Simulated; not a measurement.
# Ag4In2, PBE: a self-consistent calculation at fixed positions

Program: an electronic-structure code (development build), plane waves with its own PAW datasets. The cell is a known structure type with other elements put in, at an estimated volume. It was generated, and needn't be a real material.

## Input

Lengths are in Å, energies in eV and positions fractional. Keys for the starting density, mixing and convergence are left out.

```yaml
crystal:
  lattice:
    - [2.343527, 4.059105, 0.0]
    - [-2.343527, 4.059105, 0.0]
    - [0.0, 0.0, 5.711389]
  atoms:
    - { symbol: Ag, position: [0.3333, 0.3334, 0.25] }
    - { symbol: Ag, position: [0.6666, 0.6667, 0.75] }
    - { symbol: Ag, position: [0.0, 0.0, 0.0] }
    - { symbol: Ag, position: [0.0, 0.0, 0.5] }
    - { symbol: In, position: [0.3333, 0.3334, 0.75] }
    - { symbol: In, position: [0.6666, 0.6667, 0.25] }
kpoints:
  mp_grid: { grid: [5, 5, 3], shift: [0.0, 0.0, 0.0] }
magnetization:
  spin_polarized: false
scf:
  occupations: { method: cold, width: 0.0614 }
  lower_state_search: "off"
hamiltonian:
  pseudopotentials: { kind: paw }
  xc: pbe
basis:
  ecutwfc: 420
```

## Result

- Free energy: -41557.7757 eV per cell, -6926.2960 eV per atom (its zero depends on the PAW datasets)
- Energy extrapolated to zero smearing: -41557.7757 eV per cell
- Valence electrons: 102
- k-points at the start of the run: 18
- Spin: not polarised

Electrons near each atom are the smooth valence density's integral over a sphere (radii in Å: Ag 1.40, In 1.40). The spheres may overlap, only waves up to 11 Å⁻¹ are summed, and the values aren't ionic charges.

| Atom | Electrons |
|---|---|
| Ag 1 | 18.21 |
| Ag 2 | 18.21 |
| Ag 3 | 18.07 |
| Ag 4 | 18.07 |
| In 5 | 11.57 |
| In 6 | 11.57 |

Long-wave Fourier components of the smooth valence density, as its integral over the cell times exp(-iG·r), in electrons:

| h k l | d, Å | Re | Im |
|---|---|---|---|
| 0 1 0 | 4.059 | 5.65 | 0.01 |
| 1 0 0 | 4.059 | 5.65 | -0.01 |
| 1 1 0 | 4.059 | 5.66 | 0.00 |
| 0 1 1 | 3.309 | -9.18 | 0.00 |
| 0 1 -1 | 3.309 | 9.18 | 0.00 |
| 1 0 1 | 3.309 | -9.18 | 0.00 |
| 1 0 -1 | 3.309 | 9.18 | 0.00 |
| 1 1 1 | 3.309 | 9.18 | 0.00 |
| 1 1 -1 | 3.309 | -9.18 | 0.00 |
| 0 0 2 | 2.856 | -14.4 | 0.00 |
| 1 -1 0 | 2.344 | 52.0 | 0.02 |
| 1 2 0 | 2.344 | 52.0 | -0.01 |
| 2 1 0 | 2.344 | 52.0 | 0.01 |
| 0 1 2 | 2.336 | 36.0 | 0.00 |

This state isn't known to be the ground state.
